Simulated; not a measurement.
# Cs3AlF6, PBE: a self-consistent calculation at fixed positions

Program: an electronic-structure code (development build), plane waves with its own PAW datasets. The cell matches entry 7713192 of the Crystallography Open Database, at 1.034 times its volume per atom.

## Input

Lengths are in Å, energies in eV and positions fractional. Keys for the starting density, mixing and convergence are left out.

```yaml
crystal:
  lattice:
    - [0.0, 4.723994, 4.723994]
    - [4.723994, 0.0, 4.723994]
    - [4.723994, 4.723994, 0.0]
  atoms:
    - { symbol: Cs, position: [0.25, 0.25, 0.25] }
    - { symbol: Cs, position: [0.75, 0.75, 0.75] }
    - { symbol: Cs, position: [0.0, 0.0, 0.0] }
    - { symbol: Al, position: [0.5, 0.5, 0.5] }
    - { symbol: F, position: [0.3076, 0.6924, 0.3076] }
    - { symbol: F, position: [0.3076, 0.6924, 0.6924] }
    - { symbol: F, position: [0.6924, 0.3076, 0.6924] }
    - { symbol: F, position: [0.6924, 0.3076, 0.3076] }
    - { symbol: F, position: [0.3076, 0.3076, 0.6924] }
    - { symbol: F, position: [0.6924, 0.6924, 0.3076] }
kpoints:
  mp_grid: { grid: [4, 4, 4], shift: [0.0, 0.0, 0.0] }
magnetization:
  spin_polarized: false
scf:
  occupations: { method: fermi_dirac }
  lower_state_search: "off"
hamiltonian:
  pseudopotentials: { kind: paw }
  xc: pbe
basis:
  ecutwfc: 420
```

## Result

- Free energy: -22414.5315 eV per cell, -2241.4531 eV per atom (its zero depends on the PAW datasets)
- Energy extrapolated to zero smearing: -22414.5315 eV per cell
- Valence electrons: 72
- k-points at the start of the run: 8
- Spin: not polarised

Electrons near each atom are the smooth valence density's integral over a sphere (radii in Å: Cs 1.40, Al 1.40, F 0.96). The spheres may overlap, only waves up to 11 Å⁻¹ are summed, and the values aren't ionic charges.

| Atom | Electrons |
|---|---|
| Cs 1 | 6.68 |
| Cs 2 | 6.68 |
| Cs 3 | 6.72 |
| Al 4 | 4.57 |
| F 5 | 6.75 |
| F 6 | 6.75 |
| F 7 | 6.75 |
| F 8 | 6.75 |
| F 9 | 6.75 |
| F 10 | 6.75 |

Long-wave Fourier components of the smooth valence density, as its integral over the cell times exp(-iG·r), in electrons:

| h k l | d, Å | Re | Im |
|---|---|---|---|
| 0 1 0 | 5.455 | -9.55 | 0.00 |
| 1 0 0 | 5.455 | -9.55 | 0.00 |
| 1 1 1 | 5.455 | -9.55 | 0.00 |
| 0 0 1 | 5.455 | -9.55 | 0.00 |
| 0 1 1 | 4.724 | 12.1 | 0.00 |
| 1 0 1 | 4.724 | 12.1 | 0.00 |
| 1 1 0 | 4.724 | 12.1 | 0.00 |
| 1 -1 0 | 3.340 | 5.67 | 0.00 |
| 1 2 1 | 3.340 | 5.67 | 0.00 |
| 2 1 1 | 3.340 | 5.67 | 0.00 |
| 0 1 -1 | 3.340 | 5.67 | 0.00 |
| 1 0 -1 | 3.340 | 5.67 | 0.00 |
| 1 1 2 | 3.340 | 5.67 | 0.00 |
| 0 2 1 | 2.849 | 4.33 | 0.00 |

This state isn't known to be the ground state.
